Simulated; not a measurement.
# Nd2Ga4, PBE +U: a self-consistent calculation at fixed positions

Program: an electronic-structure code (development build), plane waves with its own PAW datasets. The cell matches entry 1539627 of the Crystallography Open Database, at 0.992 times its volume per atom.

## Input

Lengths are in Å, energies in eV and positions fractional. Keys for the starting density, mixing and convergence are left out.

```yaml
crystal:
  lattice:
    - [4.27076812, 0.0, 4.27176527]
    - [-2.13538406, 3.69859688, 0.0]
    - [4.27076812, 0.0, -4.27176527]
  atoms:
    - { symbol: Nd, position: [0.0, 0.0, 0.0], spin: 3.0 }
    - { symbol: Nd, position: [0.5, 0.0, 0.5], spin: -3.0 }
    - { symbol: Ga, position: [0.41665, 0.6667, 0.91665] }
    - { symbol: Ga, position: [0.91665, 0.6667, 0.41665] }
    - { symbol: Ga, position: [0.0833, 0.3333, 0.5833] }
    - { symbol: Ga, position: [0.5833, 0.3333, 0.0833] }
kpoints:
  mp_grid: { grid: [3, 5, 3], shift: [0.0, 0.0, 0.0] }
magnetization:
  spin_polarized: true
scf:
  occupations: { method: cold, width: 0.0139 }
hamiltonian:
  pseudopotentials: { kind: paw }
  xc: pbe
  hubbard:
    projectors: all-electron-ortho-atomic
    sites: [{ species: Nd, l: f, u_eff: 4.02 }]
basis:
  ecutwfc: 420
```

## Result

- Free energy: -29796.7824 eV per cell, -4966.1304 eV per atom (its zero depends on the PAW datasets)
- Energy extrapolated to zero smearing: -29796.7824 eV per cell
- Valence electrons: 80
- k-points at the start of the run: 16
- Spin: collinear
- Total spin moment of the cell: about 0.1 μB

Electrons near each atom are the smooth valence density's integral over a sphere (radii in Å: Nd 1.40, Ga 1.40). The spheres may overlap, only waves up to 11 Å⁻¹ are summed, and the values aren't ionic charges. The spin moments are the program's own, from other spheres that don't overlap.

| Atom | Electrons | Spin moment, μB |
|---|---|---|
| Nd 1 | 11.41 | 3.10 |
| Nd 2 | 11.41 | -3.06 |
| Ga 3 | 12.24 | 0.00 |
| Ga 4 | 12.24 | 0.00 |
| Ga 5 | 12.24 | 0.00 |
| Ga 6 | 12.24 | 0.00 |

Long-wave Fourier components of the smooth valence density, as its integral over the cell times exp(-iG·r), in electrons:

| h k l | d, Å | Re | Im |
|---|---|---|---|
| 1 0 -1 | 4.272 | -24.2 | 0.00 |
| 0 1 0 | 3.699 | -3.98 | 0.00 |
| 1 0 1 | 3.699 | -4.02 | -0.01 |
| 1 -1 1 | 3.699 | -4.02 | -0.01 |
| 1 1 -1 | 2.796 | 29.2 | 0.00 |
| 1 -1 -1 | 2.796 | 29.2 | 0.00 |
| 0 0 2 | 2.796 | 29.2 | 0.01 |
| 0 1 -2 | 2.796 | 29.2 | -0.01 |
| 2 0 0 | 2.796 | 29.2 | 0.01 |
| 2 -1 0 | 2.796 | 29.2 | 0.01 |
| 2 0 -2 | 2.136 | 36.3 | 0.00 |
| 1 -2 1 | 2.135 | 36.3 | 0.01 |
| 1 1 1 | 2.135 | 36.3 | 0.01 |
| 2 -1 2 | 2.135 | 36.3 | 0.02 |

This state isn't known to be the ground state. An open f shell has many self-consistent states, and a run often ends in a higher one.
